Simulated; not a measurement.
# NdGa2Ru3, a composed functional: a self-consistent calculation at fixed positions

Program: an electronic-structure code (development build), plane waves with its own PAW datasets. The cell is a known structure type with other elements put in, then strained and with its atoms displaced. It was generated, and needn't be a real material.

## Input

Lengths are in Å, energies in eV and positions fractional. Keys for the starting density, mixing and convergence are left out.

```yaml
crystal:
  lattice:
    - [5.970687, -0.009847, 0.022086]
    - [-2.993871, 5.236788, 0.032495]
    - [0.012004, 0.027324, 3.244976]
  atoms:
    - { symbol: Nd, position: [0.995896, 0.995952, 0.00909] }
    - { symbol: Ga, position: [0.330074, 0.67509, 0.014834] }
    - { symbol: Ga, position: [0.672396, 0.332749, 0.999249] }
    - { symbol: Ru, position: [0.496725, 0.999594, 0.485462] }
    - { symbol: Ru, position: [0.4973, 0.50446, 0.501596] }
    - { symbol: Ru, position: [0.008913, 0.49091, 0.469128] }
kpoints:
  mp_grid: { grid: [4, 4, 6], shift: [0.5, 0.5, 0.5] }
magnetization:
  spin_polarized: false
scf:
  occupations: { method: cold, width: 0.0489 }
  lower_state_search: "off"
hamiltonian:
  pseudopotentials: { kind: paw }
  xc: { exchange: { slater: 0.68, rpw86: 0.32 }, correlation: pbe }
basis:
  ecutwfc: 420
```

## Result

- Free energy: -31941.6215 eV per cell, -5323.6036 eV per atom (its zero depends on the PAW datasets)
- Energy extrapolated to zero smearing: -31941.6186 eV per cell
- Valence electrons: 88
- k-points at the start of the run: 48
- Spin: not polarised

Electrons near each atom are the smooth valence density's integral over a sphere (radii in Å: Nd 1.40, Ga 1.40, Ru 1.40). The spheres may overlap, only waves up to 11 Å⁻¹ are summed, and the values aren't ionic charges.

| Atom | Electrons |
|---|---|
| Nd 1 | 11.42 |
| Ga 2 | 13.23 |
| Ga 3 | 13.00 |
| Ru 4 | 15.32 |
| Ru 5 | 15.23 |
| Ru 6 | 15.38 |

Long-wave Fourier components of the smooth valence density, as its integral over the cell times exp(-iG·r), in electrons:

| h k l | d, Å | Re | Im |
|---|---|---|---|
| 0 1 0 | 5.231 | -13.7 | 0.18 |
| 1 -1 0 | 5.193 | -15.2 | 1.68 |
| 1 0 0 | 5.178 | -13.7 | -0.90 |
| 0 0 1 | 3.245 | -4.65 | -4.13 |
| 1 -2 0 | 3.016 | 14.8 | -1.90 |
| 1 1 0 | 3.007 | 14.9 | -0.59 |
| 2 -1 0 | 2.985 | 14.9 | 1.73 |
| 0 1 1 | 2.778 | 7.04 | 1.38 |
| 1 0 1 | 2.768 | 5.74 | 0.11 |
| 1 -1 -1 | 2.754 | 4.02 | -4.13 |
| 1 -1 1 | 2.749 | 5.77 | 1.31 |
| 0 1 -1 | 2.737 | 5.50 | -0.30 |
| 1 0 -1 | 2.731 | 7.27 | 2.00 |
| 0 2 0 | 2.616 | 21.1 | 1.23 |

This state isn't known to be the ground state.
